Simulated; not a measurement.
# LuH2, PBE: a self-consistent calculation at fixed positions

Program: an electronic-structure code (development build), plane waves with its own PAW datasets. The cell matches entry 9009021 of the Crystallography Open Database, at 0.971 times its volume per atom.

## Input

Lengths are in Å, energies in eV and positions fractional. Keys for the starting density, mixing and convergence are left out.

```yaml
crystal:
  lattice:
    - [0.0, 2.492188, 2.492188]
    - [2.492188, 0.0, 2.492188]
    - [2.492188, 2.492188, 0.0]
  atoms:
    - { symbol: Lu, position: [0.0, 0.0, 0.0] }
    - { symbol: H, position: [0.25, 0.25, 0.25] }
    - { symbol: H, position: [0.75, 0.75, 0.75] }
kpoints:
  mp_grid: { grid: [6, 6, 6], shift: [0.0, 0.0, 0.0] }
magnetization:
  spin_polarized: false
scf:
  occupations: { method: fermi_dirac }
  lower_state_search: "off"
hamiltonian:
  pseudopotentials: { kind: paw }
  xc: pbe
basis:
  ecutwfc: 420
```

## Result

- Free energy: -14766.1447 eV per cell, -4922.0482 eV per atom (its zero depends on the PAW datasets)
- Energy extrapolated to zero smearing: -14766.1367 eV per cell
- Valence electrons: 27
- k-points at the start of the run: 16
- Spin: not polarised

Electrons near each atom are the smooth valence density's integral over a sphere (radii in Å: Lu 1.40, H 0.66). The spheres may overlap, only waves up to 11 Å⁻¹ are summed, and the values aren't ionic charges.

| Atom | Electrons |
|---|---|
| Lu 1 | 23.00 |
| H 2 | 0.71 |
| H 3 | 0.71 |

Long-wave Fourier components of the smooth valence density, as its integral over the cell times exp(-iG·r), in electrons:

| h k l | d, Å | Re | Im |
|---|---|---|---|
| 0 0 1 | 2.878 | 16.7 | 0.00 |
| 0 1 0 | 2.878 | 16.7 | 0.00 |
| 1 0 0 | 2.878 | 16.7 | 0.00 |
| 1 1 1 | 2.878 | 16.7 | 0.00 |
| 0 1 1 | 2.492 | 14.0 | 0.00 |
| 1 0 1 | 2.492 | 14.0 | 0.00 |
| 1 1 0 | 2.492 | 14.0 | 0.00 |
| 0 1 -1 | 1.762 | 11.7 | 0.00 |
| 1 0 -1 | 1.762 | 11.7 | 0.00 |
| 1 1 2 | 1.762 | 11.7 | 0.00 |
| 1 2 1 | 1.762 | 11.7 | 0.00 |
| 1 -1 0 | 1.762 | 11.7 | 0.00 |
| 2 1 1 | 1.762 | 11.7 | 0.00 |
| 0 1 2 | 1.503 | 8.59 | 0.00 |

This state isn't known to be the ground state.
